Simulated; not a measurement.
# O2Bi2F2Zr2, PBE: a self-consistent calculation at fixed positions

Program: an electronic-structure code (development build), plane waves with its own PAW datasets. The cell is a known structure type with other elements put in, then strained and with its atoms displaced. It was generated, and needn't be a real material.

## Input

Lengths are in Å, energies in eV and positions fractional. Keys for the starting density, mixing and convergence are left out.

```yaml
crystal:
  lattice:
    - [2.508487, 2.570784, 0.133811]
    - [2.423624, -2.485922, -0.000849]
    - [-0.337118, -0.341425, -13.848885]
  atoms:
    - { symbol: O, position: [0.270765, 0.292328, 0.99587] }
    - { symbol: O, position: [0.691797, 0.762175, 0.969063] }
    - { symbol: Bi, position: [0.296379, 0.776746, 0.906581] }
    - { symbol: Bi, position: [0.74424, 0.299026, 0.088845] }
    - { symbol: F, position: [0.263167, 0.234825, 0.504798] }
    - { symbol: F, position: [0.745307, 0.773045, 0.51079] }
    - { symbol: Zr, position: [0.237162, 0.743359, 0.599208] }
    - { symbol: Zr, position: [0.747416, 0.302683, 0.399759] }
kpoints:
  mp_grid: { grid: [5, 5, 2], shift: [0.0, 0.5, 0.5] }
magnetization:
  spin_polarized: false
scf:
  occupations: { method: fermi_dirac }
  lower_state_search: "off"
hamiltonian:
  pseudopotentials: { kind: paw }
  xc: pbe
basis:
  ecutwfc: 420
```

## Result

- Free energy: -35902.1629 eV per cell, -4487.7704 eV per atom (its zero depends on the PAW datasets)
- Energy extrapolated to zero smearing: -35902.0497 eV per cell
- Valence electrons: 80
- k-points at the start of the run: 25
- Spin: not polarised

Electrons near each atom are the smooth valence density's integral over a sphere (radii in Å: O 0.95, Bi 1.40, F 0.96, Zr 1.40). The spheres may overlap, only waves up to 11 Å⁻¹ are summed, and the values aren't ionic charges.

| Atom | Electrons |
|---|---|
| O 1 | 5.85 |
| O 2 | 6.20 |
| Bi 3 | 14.10 |
| Bi 4 | 12.86 |
| F 5 | 6.80 |
| F 6 | 6.80 |
| Zr 7 | 10.02 |
| Zr 8 | 9.86 |

Long-wave Fourier components of the smooth valence density, as its integral over the cell times exp(-iG·r), in electrons:

| h k l | d, Å | Re | Im |
|---|---|---|---|
| 0 0 1 | 13.821 | 3.57 | 2.24 |
| 0 0 2 | 6.911 | 41.0 | 1.46 |
| 0 0 3 | 4.607 | -0.55 | 4.93 |
| 1 0 0 | 3.584 | -5.41 | 0.08 |
| 1 0 -1 | 3.531 | -21.1 | 1.36 |
| 0 1 0 | 3.471 | -3.14 | 1.00 |
| 0 0 4 | 3.455 | -3.56 | 0.91 |
| 1 0 1 | 3.410 | 11.8 | -0.97 |
| 0 1 -1 | 3.367 | 16.1 | -3.39 |
| 0 1 1 | 3.365 | -18.8 | 3.42 |
| 1 0 -2 | 3.279 | -6.03 | 3.09 |
| 0 1 -2 | 3.103 | 3.68 | -2.17 |
| 0 1 2 | 3.100 | -5.32 | 1.40 |
| 1 0 2 | 3.092 | -1.38 | -2.94 |

This state isn't known to be the ground state.
